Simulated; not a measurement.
# ThRu2, PBE with spin-orbit coupling: a self-consistent calculation at fixed positions

Program: an electronic-structure code (development build), plane waves with its own PAW datasets. The cell is a crystal's, with a point defect. It was generated, and needn't be a real material.

## Input

Lengths are in Å, energies in eV and positions fractional. Keys for the starting density, mixing and convergence are left out.

```yaml
crystal:
  lattice:
    - [4.179319, 9.3e-05, -0.003228]
    - [9.3e-05, 4.184344, -0.01111]
    - [-0.003228, -0.01111, 4.154131]
  atoms:
    - { symbol: Th, position: [0.007162, 0.005788, 0.002748] }
    - { symbol: Ru, position: [0.991535, 0.509246, 0.507952] }
    - { symbol: Ru, position: [0.494424, 0.501119, 0.981826] }
kpoints:
  mp_grid: { grid: [4, 4, 4], shift: [0.5, 0.0, 0.5] }
magnetization:
  noncollinear: true
  spin_orbit: true
scf:
  occupations: { method: methfessel_paxton, width: 0.0155 }
hamiltonian:
  pseudopotentials: { kind: paw_fr }
  xc: pbe
basis:
  ecutwfc: 420
```

## Result

- Free energy: -25066.3350 eV per cell, -8355.4450 eV per atom (its zero depends on the PAW datasets)
- Energy extrapolated to zero smearing: -25066.3349 eV per cell
- Valence electrons: 44
- k-points at the start of the run: 32
- Spin: spinor wavefunctions, with every site's spin moment under 0.01 μB

Electrons near each atom are the smooth valence density's integral over a sphere (radii in Å: Th 1.40, Ru 1.40). The spheres may overlap, only waves up to 11 Å⁻¹ are summed, and the values aren't ionic charges.

| Atom | Electrons |
|---|---|
| Th 1 | 8.67 |
| Ru 2 | 15.04 |
| Ru 3 | 15.03 |

Long-wave Fourier components of the smooth valence density, as its integral over the cell times exp(-iG·r), in electrons:

| h k l | d, Å | Re | Im |
|---|---|---|---|
| 0 1 0 | 4.184 | -18.0 | 0.56 |
| 1 0 0 | 4.179 | 6.39 | -0.08 |
| 0 0 1 | 4.154 | 6.30 | 1.89 |
| 1 1 0 | 2.957 | 3.65 | 0.02 |
| 1 -1 0 | 2.957 | 3.71 | -0.69 |
| 0 1 -1 | 2.956 | 3.73 | 1.01 |
| 1 0 -1 | 2.949 | -15.2 | -0.35 |
| 1 0 1 | 2.944 | -15.1 | -1.67 |
| 0 1 1 | 2.940 | 3.61 | -2.24 |
| 1 1 -1 | 2.415 | 17.5 | -0.45 |
| 1 -1 1 | 2.412 | 17.4 | 1.58 |
| 1 -1 -1 | 2.406 | 17.3 | 0.69 |
| 1 1 1 | 2.404 | 17.3 | 0.43 |
| 0 2 0 | 2.092 | 13.3 | -0.88 |

A later search on this cell and these settings reached a state 1.5 meV per atom lower, so the state above isn't the ground state.
